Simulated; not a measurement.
# CdCrF6, PBE with spin-orbit coupling: a self-consistent calculation at fixed positions

Program: an electronic-structure code (development build), plane waves with its own PAW datasets. The cell is strained, with displaced atoms. It was generated, and needn't be a real material.

## Input

Lengths are in Å, energies in eV and positions fractional. Keys for the starting density, mixing and convergence are left out.

```yaml
crystal:
  lattice:
    - [2.73125, 4.456773, -0.064129]
    - [-2.638668, 4.40332, -0.157249]
    - [0.054137, -3.070029, 4.86045]
  atoms:
    - { symbol: Cd, position: [0.533919, 0.494908, 0.511008] }
    - { symbol: Cr, position: [0.01622, 0.984894, 0.980891], spin: 3, spin_axis: [0.00942, -0.534, 0.84543] }
    - { symbol: F, position: [0.210045, 0.630459, 0.777625] }
    - { symbol: F, position: [0.919845, 0.211155, 0.762541] }
    - { symbol: F, position: [0.617028, 0.919019, 0.746639] }
    - { symbol: F, position: [0.793459, 0.358059, 0.220638] }
    - { symbol: F, position: [0.064437, 0.764025, 0.200529] }
    - { symbol: F, position: [0.384799, 0.075486, 0.221765] }
kpoints:
  mp_grid: { grid: [4, 4, 4], shift: [0.0, 0.5, 0.5] }
magnetization:
  noncollinear: true
  spin_orbit: true
scf:
  occupations: { method: fermi_dirac, width: 0.0179 }
hamiltonian:
  pseudopotentials: { kind: paw_fr }
  xc: pbe
basis:
  ecutwfc: 420
```

## Result

- Free energy: -16486.9920 eV per cell, -2060.8740 eV per atom (its zero depends on the PAW datasets)
- Energy extrapolated to zero smearing: -16486.9918 eV per cell
- Valence electrons: 76
- k-points at the start of the run: 64
- Spin: spinor wavefunctions
- Total spin moment of the cell: about (-1.7, 0.1, 1.1) μB

Electrons near each atom are the smooth valence density's integral over a sphere (radii in Å: Cd 1.40, Cr 1.40, F 0.96). The spheres may overlap, only waves up to 11 Å⁻¹ are summed, and the values aren't ionic charges. The spin moments are the program's own, under a smooth weight round each atom that overlaps its neighbours', so an atom can show some of a neighbour's spin and they needn't add up to the total.

| Atom | Electrons | Spin moment (x, y, z), μB |
|---|---|---|
| Cd 1 | 18.57 | 0.00, 0.00, 0.00 |
| Cr 2 | 14.53 | -1.51, 0.05, 0.95 |
| F 3 | 6.71 | -0.16, 0.01, 0.10 |
| F 4 | 6.69 | -0.09, 0.00, 0.06 |
| F 5 | 6.70 | -0.09, 0.00, 0.06 |
| F 6 | 6.67 | -0.06, 0.00, 0.04 |
| F 7 | 6.64 | -0.06, 0.00, 0.04 |
| F 8 | 6.69 | -0.14, 0.01, 0.09 |

Long-wave Fourier components of the smooth valence density, as its integral over the cell times exp(-iG·r), in electrons:

| h k l | d, Å | Re | Im |
|---|---|---|---|
| 0 0 1 | 4.780 | 0.47 | 2.80 |
| 1 0 0 | 4.415 | 0.31 | 2.92 |
| 1 1 -1 | 4.289 | -0.26 | 0.42 |
| 0 1 0 | 4.265 | -0.18 | 0.57 |
| 0 1 -1 | 3.940 | 28.6 | 1.39 |
| 1 0 -1 | 3.883 | 29.0 | -5.54 |
| 1 1 0 | 3.684 | 26.7 | -1.88 |
| 1 1 -2 | 2.856 | 20.5 | -3.76 |
| 1 0 1 | 2.842 | 21.4 | -4.70 |
| 0 1 1 | 2.741 | 18.1 | 2.53 |
| 1 -1 0 | 2.683 | 4.83 | -4.10 |
| 2 1 -1 | 2.609 | 7.37 | -5.22 |
| 1 2 -1 | 2.562 | 5.83 | -1.89 |
| 0 1 -2 | 2.489 | -7.79 | -0.75 |

This state isn't known to be the ground state.
